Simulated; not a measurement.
# Ca2Cr2O8, PBEsol: a self-consistent calculation at fixed positions

Program: an electronic-structure code (development build), plane waves with its own PAW datasets. The cell matches entry 1010939 of the Crystallography Open Database, at 1.006 times its volume per atom.

## Input

Lengths are in Å, energies in eV and positions fractional. Keys for the starting density, mixing and convergence are left out.

```yaml
crystal:
  lattice:
    - [-3.6316862, 3.6316862, 3.17584697]
    - [3.6316862, -3.6316862, 3.17584697]
    - [3.6316862, 3.6316862, -3.17584697]
  atoms:
    - { symbol: Ca, position: [0.0, 0.0, 0.0] }
    - { symbol: Ca, position: [0.75, 0.25, 0.5] }
    - { symbol: Cr, position: [0.5, 0.5, 0.0] }
    - { symbol: Cr, position: [0.25, 0.75, 0.5] }
    - { symbol: O, position: [0.51, 0.34, 0.17] }
    - { symbol: O, position: [0.09, 0.42, 0.33] }
    - { symbol: O, position: [0.17, 0.34, 0.83] }
    - { symbol: O, position: [0.09, 0.76, 0.67] }
    - { symbol: O, position: [0.24, 0.91, 0.33] }
    - { symbol: O, position: [0.66, 0.49, 0.83] }
    - { symbol: O, position: [0.58, 0.91, 0.67] }
    - { symbol: O, position: [0.66, 0.83, 0.17] }
kpoints:
  mp_grid: { grid: [4, 4, 4], shift: [0.0, 0.0, 0.0] }
magnetization:
  spin_polarized: false
scf:
  occupations: { method: methfessel_paxton, width: 0.0122 }
  lower_state_search: "off"
hamiltonian:
  pseudopotentials: { kind: paw }
  xc: pbesol
basis:
  ecutwfc: 420
```

## Result

- Free energy: -14780.7050 eV per cell, -1231.7254 eV per atom (its zero depends on the PAW datasets)
- Energy extrapolated to zero smearing: -14780.7050 eV per cell
- Valence electrons: 96
- k-points at the start of the run: 13
- Spin: not polarised

Electrons near each atom are the smooth valence density's integral over a sphere (radii in Å: Ca 1.40, Cr 1.40, O 0.95). The spheres may overlap, only waves up to 11 Å⁻¹ are summed, and the values aren't ionic charges.

| Atom | Electrons |
|---|---|
| Ca 1 | 8.44 |
| Ca 2 | 8.44 |
| Cr 3 | 17.71 |
| Cr 4 | 17.71 |
| O 5 | 5.75 |
| O 6 | 5.75 |
| O 7 | 5.75 |
| O 8 | 5.75 |
| O 9 | 5.75 |
| O 10 | 5.75 |
| O 11 | 5.75 |
| O 12 | 5.75 |

Long-wave Fourier components of the smooth valence density, as its integral over the cell times exp(-iG·r), in electrons:

| h k l | d, Å | Re | Im |
|---|---|---|---|
| 0 1 0 | 4.781 | -7.81 | 7.81 |
| 0 1 -1 | 4.781 | -7.81 | -7.81 |
| 1 0 0 | 4.781 | -7.81 | -7.81 |
| 1 0 -1 | 4.781 | -7.81 | 7.81 |
| 1 -1 -1 | 3.632 | 42.4 | 0.00 |
| 1 -1 1 | 3.632 | 42.4 | 0.00 |
| 1 -2 0 | 2.892 | -10.7 | 10.7 |
| 2 -1 -1 | 2.892 | -10.7 | -10.7 |
| 0 1 1 | 2.892 | -10.7 | -10.7 |
| 0 1 -2 | 2.892 | -10.7 | 10.7 |
| 1 0 1 | 2.892 | -10.7 | 10.7 |
| 1 0 -2 | 2.892 | -10.7 | -10.7 |
| 1 -2 1 | 2.892 | -10.7 | -10.7 |
| 2 -1 0 | 2.892 | -10.7 | 10.7 |

This state isn't known to be the ground state.
